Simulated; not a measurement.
# Re8La4, PBE: a self-consistent calculation at fixed positions

Program: an electronic-structure code (development build), plane waves with its own PAW datasets. The cell is a known structure type with other elements put in, then strained and with its atoms displaced. It was generated, and needn't be a real material.

## Input

Lengths are in Å, energies in eV and positions fractional. Keys for the starting density, mixing and convergence are left out.

```yaml
crystal:
  lattice:
    - [5.495308, 0.142425, 0.14321]
    - [-2.62431, 4.70853, -0.140971]
    - [0.233439, -0.130562, 9.451722]
  atoms:
    - { symbol: Re, position: [0.013163, 0.002323, 0.978216] }
    - { symbol: Re, position: [0.001431, 0.963002, 0.503794] }
    - { symbol: La, position: [0.299603, 0.636002, 0.065599] }
    - { symbol: La, position: [0.649786, 0.368625, 0.563134] }
    - { symbol: La, position: [0.343113, 0.688038, 0.41778] }
    - { symbol: La, position: [0.65046, 0.310562, 0.937914] }
    - { symbol: Re, position: [0.826143, 0.656003, 0.285731] }
    - { symbol: Re, position: [0.183724, 0.853805, 0.743741] }
    - { symbol: Re, position: [0.316533, 0.152092, 0.248914] }
    - { symbol: Re, position: [0.178624, 0.323929, 0.727273] }
    - { symbol: Re, position: [0.814516, 0.164061, 0.224336] }
    - { symbol: Re, position: [0.686302, 0.819927, 0.751471] }
kpoints:
  mp_grid: { grid: [4, 4, 2], shift: [0.0, 0.5, 0.0] }
magnetization:
  spin_polarized: false
scf:
  occupations: { method: fermi_dirac }
  lower_state_search: "off"
hamiltonian:
  pseudopotentials: { kind: paw }
  xc: pbe
basis:
  ecutwfc: 420
```

## Result

- Free energy: -111941.2092 eV per cell, -9328.4341 eV per atom (its zero depends on the PAW datasets)
- Energy extrapolated to zero smearing: -111940.9990 eV per cell
- Valence electrons: 164
- k-points at the start of the run: 16
- Spin: not polarised

Electrons near each atom are the smooth valence density's integral over a sphere (radii in Å: Re 1.40, La 1.40). The spheres may overlap, only waves up to 11 Å⁻¹ are summed, and the values aren't ionic charges.

| Atom | Electrons |
|---|---|
| Re 1 | 13.64 |
| Re 2 | 13.78 |
| La 3 | 8.39 |
| La 4 | 8.51 |
| La 5 | 8.46 |
| La 6 | 8.39 |
| Re 7 | 13.76 |
| Re 8 | 13.76 |
| Re 9 | 13.61 |
| Re 10 | 13.70 |
| Re 11 | 13.62 |
| Re 12 | 13.69 |

Long-wave Fourier components of the smooth valence density, as its integral over the cell times exp(-iG·r), in electrons:

| h k l | d, Å | Re | Im |
|---|---|---|---|
| 0 0 1 | 9.439 | -2.86 | 1.38 |
| 1 0 0 | 4.868 | 19.3 | -2.30 |
| 0 1 0 | 4.773 | 21.1 | 2.18 |
| 0 0 2 | 4.720 | -26.2 | 0.65 |
| 1 -1 0 | 4.651 | 23.9 | -7.66 |
| 1 0 1 | 4.381 | 10.0 | 1.06 |
| 0 1 -1 | 4.313 | 12.5 | -9.73 |
| 1 0 -1 | 4.274 | -10.3 | -1.99 |
| 1 -1 1 | 4.272 | -12.3 | 13.3 |
| 0 1 1 | 4.209 | -6.17 | -4.48 |
| 1 -1 -1 | 4.078 | 3.12 | -1.49 |
| 1 0 2 | 3.441 | 0.42 | 0.57 |
| 1 -1 2 | 3.414 | 7.77 | 0.99 |
| 0 1 -2 | 3.408 | 8.87 | 0.58 |

This state isn't known to be the ground state.
